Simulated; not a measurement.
# GdBi2O4Br, a composed functional: a self-consistent calculation at fixed positions

Program: an electronic-structure code (development build), plane waves with its own PAW datasets. The cell is a known structure type with other elements put in, then strained and with its atoms displaced. It was generated, and needn't be a real material.

## Input

Lengths are in Å, energies in eV and positions fractional. Keys for the starting density, mixing and convergence are left out.

```yaml
crystal:
  lattice:
    - [3.73308, -0.091887, -0.075288]
    - [-0.091887, 3.857962, -0.014672]
    - [-0.183689, -0.035798, 9.308615]
  atoms:
    - { symbol: Gd, position: [0.992282, 0.00098, 0.998556] }
    - { symbol: Bi, position: [0.498835, 0.501301, 0.745158] }
    - { symbol: Bi, position: [0.491937, 0.48676, 0.265432] }
    - { symbol: O, position: [0.506361, 4.5e-05, 0.849878] }
    - { symbol: O, position: [0.993367, 0.497826, 0.850854] }
    - { symbol: O, position: [0.485903, 0.992471, 0.139329] }
    - { symbol: O, position: [0.007375, 0.521902, 0.145855] }
    - { symbol: Br, position: [0.996538, 0.004651, 0.495793] }
kpoints:
  mp_grid: { grid: [5, 5, 2], shift: [0.5, 0.0, 0.0] }
magnetization:
  spin_polarized: false
scf:
  occupations: { method: gaussian, width: 0.1263 }
  lower_state_search: "off"
hamiltonian:
  pseudopotentials: { kind: paw }
  xc: { exchange: pbe, correlation: pbe }
basis:
  ecutwfc: 420
```

## Result

- Free energy: -39175.0201 eV per cell, -4896.8775 eV per atom (its zero depends on the PAW datasets)
- Energy extrapolated to zero smearing: -39174.9200 eV per cell
- Valence electrons: 79
- k-points at the start of the run: 26
- Spin: not polarised

Electrons near each atom are the smooth valence density's integral over a sphere (radii in Å: Gd 1.40, Bi 1.40, O 0.95, Br 1.40). The spheres may overlap, only waves up to 11 Å⁻¹ are summed, and the values aren't ionic charges.

| Atom | Electrons |
|---|---|
| Gd 1 | 16.07 |
| Bi 2 | 12.97 |
| Bi 3 | 12.80 |
| O 4 | 5.77 |
| O 5 | 5.79 |
| O 6 | 5.72 |
| O 7 | 5.74 |
| Br 8 | 6.07 |

Long-wave Fourier components of the smooth valence density, as its integral over the cell times exp(-iG·r), in electrons:

| h k l | d, Å | Re | Im |
|---|---|---|---|
| 0 0 1 | 9.303 | 22.8 | 0.35 |
| 0 0 2 | 4.651 | -8.52 | 1.68 |
| 0 1 0 | 3.854 | -2.56 | -0.06 |
| 1 0 0 | 3.728 | -2.57 | -0.13 |
| 0 1 -1 | 3.572 | 9.77 | 0.59 |
| 0 1 1 | 3.549 | 9.65 | 0.68 |
| 1 0 -1 | 3.509 | 10.5 | 0.57 |
| 1 0 1 | 3.413 | 8.08 | 0.15 |
| 0 0 3 | 3.101 | -6.14 | -1.42 |
| 0 1 -2 | 2.981 | 28.1 | 1.02 |
| 1 0 -2 | 2.967 | 29.2 | 1.58 |
| 0 1 2 | 2.955 | 29.8 | -0.55 |
| 1 0 2 | 2.853 | 26.2 | 0.43 |
| 1 -1 0 | 2.747 | 9.24 | 0.01 |

This state isn't known to be the ground state.
